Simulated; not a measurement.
# Sr2S2, LC-ωPBE: a self-consistent calculation at fixed positions

Program: an electronic-structure code (development build), plane waves with its own PAW datasets. The cell is strained, with displaced atoms. It was generated, and needn't be a real material.

## Input

Lengths are in Å, energies in eV and positions fractional. Keys for the starting density, mixing and convergence are left out.

```yaml
crystal:
  lattice:
    - [-2.993951, 0.005305, 3.03019]
    - [3.045404, -0.012091, 3.081644]
    - [-0.017396, 6.151673, -0.006785]
  atoms:
    - { symbol: Sr, position: [0.012279, 0.970584, 0.987046] }
    - { symbol: Sr, position: [0.501111, 0.479655, 0.48883] }
    - { symbol: S, position: [0.9906, 0.001502, 0.501418] }
    - { symbol: S, position: [0.501444, 0.534542, 0.986398] }
kpoints:
  mp_grid: { grid: [3, 3, 2], shift: [0, 0, 0] }
magnetization:
  spin_polarized: false
scf:
  occupations: { method: fermi_dirac }
hamiltonian:
  pseudopotentials: { kind: paw }
  xc: lc_wpbe
basis:
  ecutwfc: 420
```

## Result

The hybrid ran on the mesh above. Its free energy and density were then corrected to a 4×4×3 mesh, by adding the change that a PBE run showed between the two meshes.

- Free energy: -8905.7880 eV per cell, -2226.4470 eV per atom (its zero depends on the PAW datasets)
- Valence electrons: 32
- k-points at the start of the run: 10
- Spin: not polarised

Electrons near each atom are the smooth valence density's integral over a sphere (radii in Å: Sr 1.40, S 1.32). The spheres may overlap, only waves up to 11 Å⁻¹ are summed, and the values aren't ionic charges.

| Atom | Electrons |
|---|---|
| Sr 1 | 7.99 |
| Sr 2 | 7.97 |
| S 3 | 5.39 |
| S 4 | 5.41 |

Long-wave Fourier components of the smooth valence density, as the integral over the cell of the density times exp(-iG·r), in electrons:

| h k l | d, Å | Re | Im |
|---|---|---|---|
| 0 0 1 | 6.152 | -0.02 | 0.59 |
| 0 1 0 | 4.332 | 0.05 | 1.27 |
| 1 0 0 | 4.260 | -0.03 | -0.16 |
| 0 1 -1 | 3.551 | 4.09 | 1.96 |
| 0 1 1 | 3.533 | 3.71 | 3.07 |
| 1 0 1 | 3.506 | 3.97 | -0.07 |
| 1 0 -1 | 3.498 | 3.90 | -1.19 |
| 0 0 2 | 3.076 | 15.1 | 1.87 |
| 1 1 0 | 3.056 | 15.0 | 0.56 |
| 1 -1 0 | 3.019 | 14.6 | -1.03 |
| 1 1 -1 | 2.739 | -0.10 | -0.92 |
| 1 1 1 | 2.734 | -0.01 | -0.43 |
| 1 -1 1 | 2.717 | -0.15 | 0.04 |
| 1 -1 -1 | 2.704 | -0.16 | -0.42 |

This state isn't known to be the ground state.
